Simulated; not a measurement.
# CuNiSb2, PBE with spin-orbit coupling: a self-consistent calculation at fixed positions

Program: an electronic-structure code (development build), plane waves with its own PAW datasets. The cell is strained, with displaced atoms. It was generated, and needn't be a real material.

## Input

Lengths are in Å, energies in eV and positions fractional. Keys for the starting density, mixing and convergence are left out.

```yaml
crystal:
  lattice:
    - [4.019133, -0.007083, -0.043918]
    - [-2.0157, 3.467973, 0.05791]
    - [-0.055705, 0.052654, 5.137548]
  atoms:
    - { symbol: Cu, position: [0.073377, 0.005524, 0.023052], spin: 1, spin_axis: [-0.01084, 0.01025, 0.99989] }
    - { symbol: Ni, position: [0.958006, 0.01764, 0.492824], spin: 2, spin_axis: [-0.01084, 0.01025, 0.99989] }
    - { symbol: Sb, position: [0.291616, 0.633452, 0.322098] }
    - { symbol: Sb, position: [0.605038, 0.377729, 0.678077] }
kpoints:
  mp_grid: { grid: [5, 5, 4], shift: [0.5, 0.5, 0.5] }
magnetization:
  noncollinear: true
  spin_orbit: true
scf:
  occupations: { method: cold, width: 0.0207 }
hamiltonian:
  pseudopotentials: { kind: paw_fr }
  xc: pbe
basis:
  ecutwfc: 420
```

## Result

- Free energy: -25438.2996 eV per cell, -6359.5749 eV per atom (its zero depends on the PAW datasets)
- Energy extrapolated to zero smearing: -25438.2996 eV per cell
- Valence electrons: 67
- k-points at the start of the run: 100
- Spin: spinor wavefunctions, with every site's spin moment under 0.01 μB

Electrons near each atom are the smooth valence density's integral over a sphere (radii in Å: Cu 1.40, Ni 1.38, Sb 1.40). The spheres may overlap, only waves up to 11 Å⁻¹ are summed, and the values aren't ionic charges.

| Atom | Electrons |
|---|---|
| Cu 1 | 18.54 |
| Ni 2 | 18.34 |
| Sb 3 | 13.47 |
| Sb 4 | 13.38 |

Long-wave Fourier components of the smooth valence density, as the integral over the cell of the density times exp(-iG·r), in electrons:

| h k l | d, Å | Re | Im |
|---|---|---|---|
| 0 0 1 | 5.136 | -9.81 | -3.21 |
| 1 -1 0 | 3.481 | 23.6 | -2.58 |
| 1 0 0 | 3.471 | 17.5 | -6.59 |
| 0 1 0 | 3.464 | 16.2 | -1.68 |
| 1 -1 -1 | 2.921 | -11.7 | -13.2 |
| 0 1 1 | 2.900 | 17.1 | -2.27 |
| 1 0 -1 | 2.887 | 16.6 | -1.93 |
| 1 0 1 | 2.865 | -9.25 | -15.0 |
| 0 1 -1 | 2.845 | -4.86 | 3.85 |
| 1 -1 1 | 2.843 | 15.2 | -7.33 |
| 0 0 2 | 2.568 | 15.9 | -2.71 |
| 1 -1 -2 | 2.096 | 32.6 | 5.39 |
| 0 1 2 | 2.083 | 20.2 | -3.93 |
| 1 0 -2 | 2.073 | 18.4 | -1.35 |

This state isn't known to be the ground state.
